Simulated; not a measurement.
# Ru4Yb2, PBE: a self-consistent calculation at fixed positions

Program: an electronic-structure code (development build), plane waves with its own PAW datasets. The cell is a known structure type with other elements put in, then strained and with its atoms displaced. It was generated, and needn't be a real material.

## Input

Lengths are in Å, energies in eV and positions fractional. Keys for the starting density, mixing and convergence are left out.

```yaml
crystal:
  lattice:
    - [-0.022206, 3.693439, 3.705704]
    - [3.689426, -0.02102, 3.704518]
    - [3.691993, 3.694819, -0.023586]
  atoms:
    - { symbol: Ru, position: [0.641636, 0.641009, 0.595507] }
    - { symbol: Ru, position: [0.117899, 0.632384, 0.624738] }
    - { symbol: Ru, position: [0.599575, 0.626317, 0.149531] }
    - { symbol: Ru, position: [0.638382, 0.127898, 0.630329] }
    - { symbol: Yb, position: [0.014738, 0.0101, 0.983063] }
    - { symbol: Yb, position: [0.284735, 0.267221, 0.238715] }
kpoints:
  mp_grid: { grid: [4, 4, 4], shift: [0.5, 0.0, 0.5] }
magnetization:
  spin_polarized: false
scf:
  occupations: { method: fermi_dirac, width: 0.1493 }
  lower_state_search: "off"
hamiltonian:
  pseudopotentials: { kind: paw }
  xc: pbe
basis:
  ecutwfc: 420
```

## Result

- Free energy: -51105.4323 eV per cell, -8517.5721 eV per atom (its zero depends on the PAW datasets)
- Energy extrapolated to zero smearing: -51104.9591 eV per cell
- Valence electrons: 112
- k-points at the start of the run: 32
- Spin: not polarised

Electrons near each atom are the smooth valence density's integral over a sphere (radii in Å: Ru 1.40, Yb 1.40). The spheres may overlap, only waves up to 11 Å⁻¹ are summed, and the values aren't ionic charges.

| Atom | Electrons |
|---|---|
| Ru 1 | 15.37 |
| Ru 2 | 15.35 |
| Ru 3 | 15.38 |
| Ru 4 | 15.34 |
| Yb 5 | 22.20 |
| Yb 6 | 22.23 |

Long-wave Fourier components of the smooth valence density, as its integral over the cell times exp(-iG·r), in electrons:

| h k l | d, Å | Re | Im |
|---|---|---|---|
| 0 0 1 | 4.292 | 0.67 | -2.63 |
| 1 0 0 | 4.290 | -1.47 | -2.91 |
| 0 1 0 | 4.288 | 1.13 | -2.01 |
| 1 1 1 | 4.256 | 5.98 | 1.54 |
| 1 1 0 | 3.717 | 1.34 | 3.35 |
| 1 0 1 | 3.704 | -0.82 | 3.05 |
| 0 1 1 | 3.702 | 2.89 | 1.37 |
| 0 1 -1 | 2.632 | 29.3 | -9.41 |
| 1 0 -1 | 2.632 | 29.1 | -13.1 |
| 1 -1 0 | 2.626 | 29.8 | -0.94 |
| 2 1 1 | 2.616 | 27.8 | -8.82 |
| 1 2 1 | 2.614 | 28.9 | -5.20 |
| 1 1 2 | 2.612 | 29.6 | -3.32 |
| 1 1 -1 | 2.247 | 20.6 | -22.6 |

This state isn't known to be the ground state.
